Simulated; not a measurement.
# Bi4K4Na4, r2SCAN: a self-consistent calculation at fixed positions

Program: an electronic-structure code (development build), plane waves with its own PAW datasets. The cell is a known structure type with other elements put in, then strained and with its atoms displaced. It was generated, and needn't be a real material.

## Input

Lengths are in Å, energies in eV and positions fractional. Keys for the starting density, mixing and convergence are left out.

```yaml
crystal:
  lattice:
    - [8.340167, -0.024449, 0.022463]
    - [-0.014731, 5.078555, -0.023105]
    - [0.024424, -0.041696, 9.127619]
  atoms:
    - { symbol: Bi, position: [0.315211, 0.282243, 0.881214] }
    - { symbol: Bi, position: [0.230648, 0.85387, 0.399814] }
    - { symbol: Bi, position: [0.766848, 0.247692, 0.632629] }
    - { symbol: Bi, position: [0.697984, 0.750483, 0.08522] }
    - { symbol: K, position: [0.024296, 0.222686, 0.179458] }
    - { symbol: K, position: [0.483802, 0.748138, 0.660679] }
    - { symbol: K, position: [0.513709, 0.229856, 0.319351] }
    - { symbol: K, position: [0.037629, 0.717893, 0.808217] }
    - { symbol: Na, position: [0.118651, 0.25419, 0.567645] }
    - { symbol: Na, position: [0.369081, 0.764585, 0.124269] }
    - { symbol: Na, position: [0.652267, 0.258089, 0.929366] }
    - { symbol: Na, position: [0.862008, 0.762295, 0.41739] }
kpoints:
  mp_grid: { grid: [2, 4, 2], shift: [0.5, 0.0, 0.5] }
magnetization:
  spin_polarized: false
scf:
  occupations: { method: fermi_dirac }
  lower_state_search: "off"
hamiltonian:
  pseudopotentials: { kind: paw }
  xc: r2scan
basis:
  ecutwfc: 500
```

## Result

- Free energy: -61771.1660 eV per cell, -5147.5972 eV per atom (its zero depends on the PAW datasets)
- Energy extrapolated to zero smearing: -61770.9747 eV per cell
- Valence electrons: 132
- k-points at the start of the run: 8
- Spin: not polarised

Electrons near each atom are the smooth valence density's integral over a sphere (radii in Å: Bi 1.40, K 1.40, Na 1.40). The spheres may overlap, only waves up to 11 Å⁻¹ are summed, and the values aren't ionic charges.

| Atom | Electrons |
|---|---|
| Bi 1 | 12.91 |
| Bi 2 | 13.04 |
| Bi 3 | 12.93 |
| Bi 4 | 12.95 |
| K 5 | 7.85 |
| K 6 | 7.88 |
| K 7 | 7.88 |
| K 8 | 7.86 |
| Na 9 | 8.39 |
| Na 10 | 8.41 |
| Na 11 | 8.45 |
| Na 12 | 8.28 |

Long-wave Fourier components of the smooth valence density, as its integral over the cell times exp(-iG·r), in electrons:

| h k l | d, Å | Re | Im |
|---|---|---|---|
| 0 0 1 | 9.127 | -1.25 | 1.17 |
| 1 0 0 | 8.340 | -6.00 | -1.39 |
| 1 0 1 | 6.173 | -17.4 | 5.04 |
| 1 0 -1 | 6.141 | -12.0 | 2.98 |
| 0 1 0 | 5.078 | 6.39 | -2.11 |
| 0 0 2 | 4.564 | 6.00 | -1.62 |
| 0 1 -1 | 4.455 | -26.0 | 8.98 |
| 0 1 1 | 4.421 | 10.7 | -9.93 |
| 1 -1 0 | 4.349 | -1.18 | -3.48 |
| 1 1 0 | 4.326 | 2.63 | -5.38 |
| 2 0 0 | 4.170 | -15.8 | -3.29 |
| 1 0 2 | 4.013 | 18.5 | 5.55 |
| 1 0 -2 | 3.994 | -18.6 | 3.89 |
| 1 -1 1 | 3.942 | 8.62 | -0.31 |

This state isn't known to be the ground state.
